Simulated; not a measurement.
# Hg3Cu2Hf2, r2SCAN: a self-consistent calculation at fixed positions

Program: an electronic-structure code (development build), plane waves with its own PAW datasets. The cell is a crystal's, with a point defect. It was generated, and needn't be a real material.

## Input

Lengths are in Å, energies in eV and positions fractional. Keys for the starting density, mixing and convergence are left out.

```yaml
crystal:
  lattice:
    - [-3.48276, -0.006179, 3.338124]
    - [3.44589, 0.005579, 3.301254]
    - [0.011757, 6.796008, -0.0006]
  atoms:
    - { symbol: Hg, position: [0.494867, 0.545175, 0.529383] }
    - { symbol: Hg, position: [0.960096, 0.482175, 0.790149] }
    - { symbol: Hg, position: [0.524426, 0.974849, 0.261711] }
    - { symbol: Cu, position: [0.975193, 0.98687, 0.480377] }
    - { symbol: Cu, position: [0.522385, 0.470494, 0.019002] }
    - { symbol: Hf, position: [0.02889, 0.49927, 0.229295] }
    - { symbol: Hf, position: [0.471697, 0.939813, 0.759472] }
kpoints:
  mp_grid: { grid: [4, 4, 3], shift: [0.0, 0.5, 0.0] }
magnetization:
  spin_polarized: false
scf:
  occupations: { method: fermi_dirac, width: 0.0932 }
  lower_state_search: "off"
hamiltonian:
  pseudopotentials: { kind: paw }
  xc: r2scan
basis:
  ecutwfc: 500
```

## Result

- Free energy: -86209.0047 eV per cell, -12315.5721 eV per atom (its zero depends on the PAW datasets)
- Energy extrapolated to zero smearing: -86208.9388 eV per cell
- Valence electrons: 150
- k-points at the start of the run: 24
- Spin: not polarised

Electrons near each atom are the smooth valence density's integral over a sphere (radii in Å: Hg 1.40, Cu 1.40, Hf 1.40). The spheres may overlap, only waves up to 11 Å⁻¹ are summed, and the values aren't ionic charges.

| Atom | Electrons |
|---|---|
| Hg 1 | 18.84 |
| Hg 2 | 18.64 |
| Hg 3 | 18.64 |
| Cu 4 | 18.38 |
| Cu 5 | 18.51 |
| Hf 6 | 23.59 |
| Hf 7 | 23.75 |

Long-wave Fourier components of the smooth valence density, as its integral over the cell times exp(-iG·r), in electrons:

| h k l | d, Å | Re | Im |
|---|---|---|---|
| 0 0 1 | 6.796 | -10.1 | -1.39 |
| 1 0 0 | 4.820 | -16.8 | 3.32 |
| 0 1 0 | 4.768 | -17.0 | 11.5 |
| 1 0 -1 | 3.936 | -10.1 | 13.4 |
| 1 0 1 | 3.927 | -11.5 | -12.7 |
| 0 1 1 | 3.907 | -28.3 | -2.19 |
| 0 1 -1 | 3.899 | -19.4 | -14.9 |
| 1 -1 0 | 3.464 | -20.6 | 10.2 |
| 0 0 2 | 3.398 | -19.4 | 1.16 |
| 1 1 0 | 3.320 | -16.6 | -10.4 |
| 1 -1 -1 | 3.091 | -22.4 | -8.37 |
| 1 -1 1 | 3.082 | -14.0 | -11.2 |
| 1 1 -1 | 2.983 | -33.9 | -3.05 |
| 1 1 1 | 2.983 | 0.91 | 1.15 |

This state isn't known to be the ground state.
